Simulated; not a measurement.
# O4F4Sb4Hg2La2, r2SCAN: a self-consistent calculation at fixed positions

Program: an electronic-structure code (development build), plane waves with its own PAW datasets. The cell is a stack of two films. It was generated, and needn't be a real material.

## Input

Lengths are in Å, energies in eV and positions fractional. Keys for the starting density, mixing and convergence are left out.

```yaml
crystal:
  lattice:
    - [4.071042, -0.093953, 0.119785]
    - [-0.129166, 5.631945, 0.239054]
    - [0.45842, 0.665451, 16.097996]
  atoms:
    - { symbol: O, position: [0.203859, 0.309142, 0.4262] }
    - { symbol: O, position: [0.704014, 0.803813, 0.059198] }
    - { symbol: O, position: [0.211386, 0.625236, 0.125917] }
    - { symbol: O, position: [0.693282, 0.128669, 0.360442] }
    - { symbol: F, position: [0.703781, 0.26993, 0.551258] }
    - { symbol: F, position: [0.204078, 0.76579, 0.531731] }
    - { symbol: F, position: [0.7047, 0.684814, 0.251525] }
    - { symbol: F, position: [0.207161, 0.16987, 0.234413] }
    - { symbol: Sb, position: [0.708718, 0.432981, 0.432478] }
    - { symbol: Sb, position: [0.205576, 0.946294, 0.045444] }
    - { symbol: Sb, position: [0.708999, 0.511826, 0.135066] }
    - { symbol: Sb, position: [0.213018, 0.010013, 0.347892] }
    - { symbol: Hg, position: [0.431442, 0.297891, 0.719436] }
    - { symbol: Hg, position: [0.42508, 0.794072, 0.892999] }
    - { symbol: La, position: [0.926934, 0.795954, 0.727627] }
    - { symbol: La, position: [0.923937, 0.299122, 0.89536] }
kpoints:
  mp_grid: { grid: [5, 3, 2], shift: [0.5, 0.5, 0.5] }
magnetization:
  spin_polarized: false
scf:
  occupations: { method: fermi_dirac }
  lower_state_search: "off"
hamiltonian:
  pseudopotentials: { kind: paw }
  xc: r2scan
basis:
  ecutwfc: 500
```

## Result

- Free energy: -71693.3006 eV per cell, -4480.8313 eV per atom (its zero depends on the PAW datasets)
- Energy extrapolated to zero smearing: -71693.1922 eV per cell
- Valence electrons: 174
- k-points at the start of the run: 15
- Spin: not polarised

Electrons near each atom are the smooth valence density's integral over a sphere (radii in Å: O 0.95, F 0.96, Sb 1.40, Hg 1.40, La 1.40). The spheres may overlap, only waves up to 11 Å⁻¹ are summed, and the values aren't ionic charges.

| Atom | Electrons |
|---|---|
| O 1 | 5.69 |
| O 2 | 5.77 |
| O 3 | 5.72 |
| O 4 | 5.72 |
| F 5 | 6.69 |
| F 6 | 6.60 |
| F 7 | 6.65 |
| F 8 | 6.73 |
| Sb 9 | 12.95 |
| Sb 10 | 13.08 |
| Sb 11 | 13.10 |
| Sb 12 | 13.05 |
| Hg 13 | 18.54 |
| Hg 14 | 18.68 |
| La 15 | 8.05 |
| La 16 | 8.12 |

Long-wave Fourier components of the smooth valence density, as its integral over the cell times exp(-iG·r), in electrons:

| h k l | d, Å | Re | Im |
|---|---|---|---|
| 0 0 1 | 16.033 | 8.01 | -8.74 |
| 0 0 2 | 8.017 | -0.34 | 12.5 |
| 0 1 0 | 5.612 | 0.09 | -0.20 |
| 0 1 1 | 5.444 | 10.0 | 31.1 |
| 0 0 3 | 5.344 | -1.05 | -24.5 |
| 0 1 -1 | 5.161 | 4.85 | 33.7 |
| 0 1 2 | 4.795 | 8.49 | 28.7 |
| 0 1 -2 | 4.423 | -3.88 | -3.76 |
| 1 0 0 | 4.062 | -17.6 | -8.63 |
| 0 1 3 | 4.047 | 16.2 | 0.14 |
| 0 0 4 | 4.008 | -11.1 | 9.21 |
| 1 0 1 | 3.996 | 2.91 | -20.0 |
| 1 0 -1 | 3.882 | -9.15 | 6.26 |
| 1 0 2 | 3.716 | 13.0 | -2.46 |

This state isn't known to be the ground state.
